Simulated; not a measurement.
# Cl2Li2O4H8, r2SCAN: a self-consistent calculation at fixed positions

Program: an electronic-structure code (development build), plane waves with its own PAW datasets. The cell is a known structure type with other elements put in, at an estimated volume. It was generated, and needn't be a real material.

## Input

Lengths are in Å, energies in eV and positions fractional. Keys for the starting density, mixing and convergence are left out.

```yaml
crystal:
  lattice:
    - [5.264829, 0.0, 0.0]
    - [2.628371, 5.785362, 0.0]
    - [0.880769, 2.69726, 5.695742]
  atoms:
    - { symbol: Cl, position: [0.25544, 0.12204, 0.23322] }
    - { symbol: Cl, position: [0.74456, 0.87796, 0.76678] }
    - { symbol: Li, position: [0.309, 0.378, 0.483] }
    - { symbol: Li, position: [0.691, 0.622, 0.517] }
    - { symbol: O, position: [0.9858, 0.7182, 0.2951] }
    - { symbol: O, position: [0.0142, 0.2818, 0.7049] }
    - { symbol: O, position: [0.6131, 0.4807, 0.2914] }
    - { symbol: O, position: [0.3869, 0.5193, 0.7086] }
    - { symbol: H, position: [0.978946, 0.862133, 0.315071] }
    - { symbol: H, position: [0.021054, 0.137867, 0.684929] }
    - { symbol: H, position: [0.808113, 0.371732, 0.301509] }
    - { symbol: H, position: [0.191887, 0.628268, 0.698491] }
    - { symbol: H, position: [0.58352, 0.622471, 0.138905] }
    - { symbol: H, position: [0.41648, 0.377529, 0.861095] }
    - { symbol: H, position: [0.967163, 0.779301, 0.127484] }
    - { symbol: H, position: [0.032837, 0.220699, 0.872516] }
kpoints:
  mp_grid: { grid: [4, 4, 3], shift: [0.0, 0.5, 0.5] }
magnetization:
  spin_polarized: false
scf:
  occupations: { method: fermi_dirac }
  lower_state_search: "off"
hamiltonian:
  pseudopotentials: { kind: paw }
  xc: r2scan
basis:
  ecutwfc: 500
```

## Result

- Free energy: -4989.4270 eV per cell, -311.8392 eV per atom (its zero depends on the PAW datasets)
- Energy extrapolated to zero smearing: -4989.4270 eV per cell
- Valence electrons: 52
- k-points at the start of the run: 24
- Spin: not polarised

Electrons near each atom are the smooth valence density's integral over a sphere (radii in Å: Cl 1.28, Li 1.40, O 0.95, H 0.66). The spheres may overlap, only waves up to 11 Å⁻¹ are summed, and the values aren't ionic charges.

| Atom | Electrons |
|---|---|
| Cl 1 | 6.21 |
| Cl 2 | 6.21 |
| Li 3 | 3.07 |
| Li 4 | 3.07 |
| O 5 | 6.05 |
| O 6 | 6.05 |
| O 7 | 6.05 |
| O 8 | 6.05 |
| H 9 | 1.05 |
| H 10 | 1.05 |
| H 11 | 1.06 |
| H 12 | 1.06 |
| H 13 | 1.05 |
| H 14 | 1.05 |
| H 15 | 1.05 |
| H 16 | 1.05 |

Long-wave Fourier components of the smooth valence density, as its integral over the cell times exp(-iG·r), in electrons:

| h k l | d, Å | Re | Im |
|---|---|---|---|
| 0 0 1 | 5.696 | -8.72 | 0.00 |
| 0 1 0 | 5.229 | -9.31 | 0.00 |
| 0 1 1 | 5.086 | 9.87 | 0.00 |
| 1 0 0 | 4.786 | 2.46 | 0.00 |
| 1 1 0 | 4.540 | -1.87 | 0.00 |
| 1 1 1 | 4.278 | -3.57 | 0.00 |
| 1 0 -1 | 3.768 | 0.66 | 0.00 |
| 1 0 1 | 3.569 | -0.05 | 0.00 |
| 0 1 -1 | 3.225 | 2.49 | 0.00 |
| 0 1 2 | 3.125 | -1.57 | 0.00 |
| 1 2 1 | 3.102 | 1.81 | 0.00 |
| 1 1 -1 | 3.100 | 0.70 | 0.00 |
| 1 -1 -1 | 3.015 | 18.6 | 0.00 |
| 1 -1 0 | 2.989 | 14.4 | 0.00 |

This state isn't known to be the ground state.
